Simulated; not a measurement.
# Fe4O8Ag4, a composed functional: a self-consistent calculation at fixed positions

Program: an electronic-structure code (development build), plane waves with its own PAW datasets. The cell is a slab in vacuum. It was generated, and needn't be a real material.

## Input

Lengths are in Å, energies in eV and positions fractional. Keys for the starting density, mixing and convergence are left out.

```yaml
crystal:
  lattice:
    - [3.006629, 0.0, 0.0]
    - [-0.466361, 12.291477, 0.0]
    - [0.0, 0.0, 21.28626267]
  atoms:
    - { symbol: Fe, position: [0.088713, 0.995942, 0.39931857] }
    - { symbol: Fe, position: [0.611876, 0.011128, 0.51942621] }
    - { symbol: Fe, position: [0.068338, 0.498856, 0.40210023] }
    - { symbol: Fe, position: [0.624882, 0.510676, 0.52221436] }
    - { symbol: O, position: [0.588401, 0.090195, 0.43703705] }
    - { symbol: O, position: [0.145578, 0.094624, 0.55803536] }
    - { symbol: O, position: [0.106282, 0.589644, 0.47602051] }
    - { symbol: O, position: [0.617056, 0.598455, 0.60068143] }
    - { symbol: O, position: [0.608841, 0.41986, 0.43731275] }
    - { symbol: O, position: [0.125471, 0.43171, 0.56014367] }
    - { symbol: O, position: [0.083876, 0.920822, 0.47817033] }
    - { symbol: O, position: [0.625839, 0.934474, 0.59905512] }
    - { symbol: Ag, position: [0.589974, 0.258602, 0.43983752] }
    - { symbol: Ag, position: [0.106627, 0.261345, 0.55847389] }
    - { symbol: Ag, position: [0.094078, 0.756648, 0.47909214] }
    - { symbol: Ag, position: [0.633522, 0.75994, 0.60058477] }
kpoints:
  mp_grid: { grid: [6, 2, 1], shift: [0.5, 0.0, 0.0] }
magnetization:
  spin_polarized: false
scf:
  occupations: { method: gaussian, width: 0.2291 }
  lower_state_search: "off"
hamiltonian:
  pseudopotentials: { kind: paw }
  xc: { exchange: { slater: 0.42, pbe: 0.58 }, correlation: lda }
efield:
  axis: 3
  dipole_correction: true
basis:
  ecutwfc: 420
```

## Result

- Free energy: -52665.1234 eV per cell, -3291.5702 eV per atom (its zero depends on the PAW datasets)
- Energy extrapolated to zero smearing: -52664.7694 eV per cell
- Valence electrons: 188
- k-points at the start of the run: 6
- Spin: not polarised

Electrons near each atom are the smooth valence density's integral over a sphere (radii in Å: Fe 1.40, O 0.95, Ag 1.40). The spheres may overlap, only waves up to 11 Å⁻¹ are summed, and the values aren't ionic charges.

| Atom | Electrons |
|---|---|
| Fe 1 | 15.55 |
| Fe 2 | 16.11 |
| Fe 3 | 15.90 |
| Fe 4 | 16.09 |
| O 5 | 5.60 |
| O 6 | 5.54 |
| O 7 | 5.65 |
| O 8 | 5.44 |
| O 9 | 5.68 |
| O 10 | 5.55 |
| O 11 | 5.65 |
| O 12 | 5.39 |
| Ag 13 | 18.21 |
| Ag 14 | 18.08 |
| Ag 15 | 18.16 |
| Ag 16 | 18.08 |

Long-wave Fourier components of the smooth valence density, as its integral over the cell times exp(-iG·r), in electrons:

| h k l | d, Å | Re | Im |
|---|---|---|---|
| 0 0 1 | 21.286 | -170 | -0.76 |
| 0 1 0 | 12.291 | -0.26 | 0.23 |
| 0 1 1 | 10.644 | -10.7 | 1.49 |
| 0 1 -1 | 10.644 | 11.6 | 1.16 |
| 0 0 2 | 10.643 | 122 | 1.34 |
| 0 1 2 | 8.046 | 15.6 | -4.81 |
| 0 1 -2 | 8.046 | -17.3 | -4.21 |
| 0 0 3 | 7.095 | -60.6 | -1.62 |
| 0 2 0 | 6.146 | 12.7 | 1.87 |
| 0 1 3 | 6.145 | -11.9 | 6.22 |
| 0 1 -3 | 6.145 | 13.8 | 5.53 |
| 0 2 1 | 5.905 | -10.0 | -19.1 |
| 0 2 -1 | 5.905 | -11.3 | 16.4 |
| 0 2 2 | 5.322 | 4.54 | 26.3 |

This state isn't known to be the ground state.
